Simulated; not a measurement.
# Tl4Ca2O8, a composed functional: a self-consistent calculation at fixed positions

Program: an electronic-structure code (development build), plane waves with its own PAW datasets. The cell matches entry 1000379 of the Crystallography Open Database, at 0.967 times its volume per atom.

## Input

Lengths are in Å, energies in eV and positions fractional. Keys for the starting density, mixing and convergence are left out.

```yaml
crystal:
  lattice:
    - [1.6443892, 5.45014517, 0.0]
    - [1.6443892, -5.45014517, 0.0]
    - [0.0, 0.0, -10.36328638]
  atoms:
    - { symbol: Tl, position: [0.3652, 0.6348, 0.9275] }
    - { symbol: Tl, position: [0.6348, 0.3652, 0.4275] }
    - { symbol: Tl, position: [0.6348, 0.3652, 0.0725] }
    - { symbol: Tl, position: [0.3652, 0.6348, 0.5725] }
    - { symbol: Ca, position: [0.1076, 0.8924, 0.75] }
    - { symbol: Ca, position: [0.8924, 0.1076, 0.25] }
    - { symbol: O, position: [0.287, 0.713, 0.372] }
    - { symbol: O, position: [0.713, 0.287, 0.872] }
    - { symbol: O, position: [0.713, 0.287, 0.628] }
    - { symbol: O, position: [0.287, 0.713, 0.128] }
    - { symbol: O, position: [0.0, 0.0, 0.0] }
    - { symbol: O, position: [0.0, 0.0, 0.5] }
    - { symbol: O, position: [0.461, 0.539, 0.75] }
    - { symbol: O, position: [0.539, 0.461, 0.25] }
kpoints:
  mp_grid: { grid: [6, 6, 2], shift: [0.0, 0.0, 0.5] }
magnetization:
  spin_polarized: false
scf:
  occupations: { method: fermi_dirac, width: 0.0219 }
  lower_state_search: "off"
hamiltonian:
  pseudopotentials: { kind: paw }
  xc:
    exchange: { pbe: { weight: 1.0, kappa: 1.18, mu: 0.1126 } }
    correlation: pbesol
basis:
  ecutwfc: 420
```

## Result

- Free energy: -53179.6587 eV per cell, -3798.5471 eV per atom (its zero depends on the PAW datasets)
- Energy extrapolated to zero smearing: -53179.6587 eV per cell
- Valence electrons: 120
- k-points at the start of the run: 13
- Spin: not polarised

Electrons near each atom are the smooth valence density's integral over a sphere (radii in Å: Tl 1.40, Ca 1.40, O 0.95). The spheres may overlap, only waves up to 11 Å⁻¹ are summed, and the values aren't ionic charges.

| Atom | Electrons |
|---|---|
| Tl 1 | 11.36 |
| Tl 2 | 11.36 |
| Tl 3 | 11.36 |
| Tl 4 | 11.36 |
| Ca 5 | 8.69 |
| Ca 6 | 8.69 |
| O 7 | 5.56 |
| O 8 | 5.56 |
| O 9 | 5.56 |
| O 10 | 5.56 |
| O 11 | 5.57 |
| O 12 | 5.57 |
| O 13 | 5.66 |
| O 14 | 5.66 |

Long-wave Fourier components of the smooth valence density, as its integral over the cell times exp(-iG·r), in electrons:

| h k l | d, Å | Re | Im |
|---|---|---|---|
| 1 -1 0 | 5.450 | -0.53 | 0.00 |
| 0 0 2 | 5.182 | 8.21 | 0.00 |
| 1 -1 1 | 4.824 | -0.25 | 0.00 |
| 1 -1 -1 | 4.824 | 0.25 | 0.00 |
| 1 -1 2 | 3.755 | -3.64 | 0.00 |
| 1 -1 -2 | 3.755 | -3.64 | 0.00 |
| 0 1 0 | 3.149 | -13.9 | 0.00 |
| 1 0 0 | 3.149 | -13.9 | 0.00 |
| 0 1 1 | 3.013 | -5.74 | 0.00 |
| 0 1 -1 | 3.013 | 5.74 | 0.00 |
| 1 0 1 | 3.013 | 5.74 | 0.00 |
| 1 0 -1 | 3.013 | -5.74 | 0.00 |
| 1 -1 3 | 2.918 | -27.4 | 0.00 |
| 1 -1 -3 | 2.918 | 27.4 | 0.00 |

This state isn't known to be the ground state.
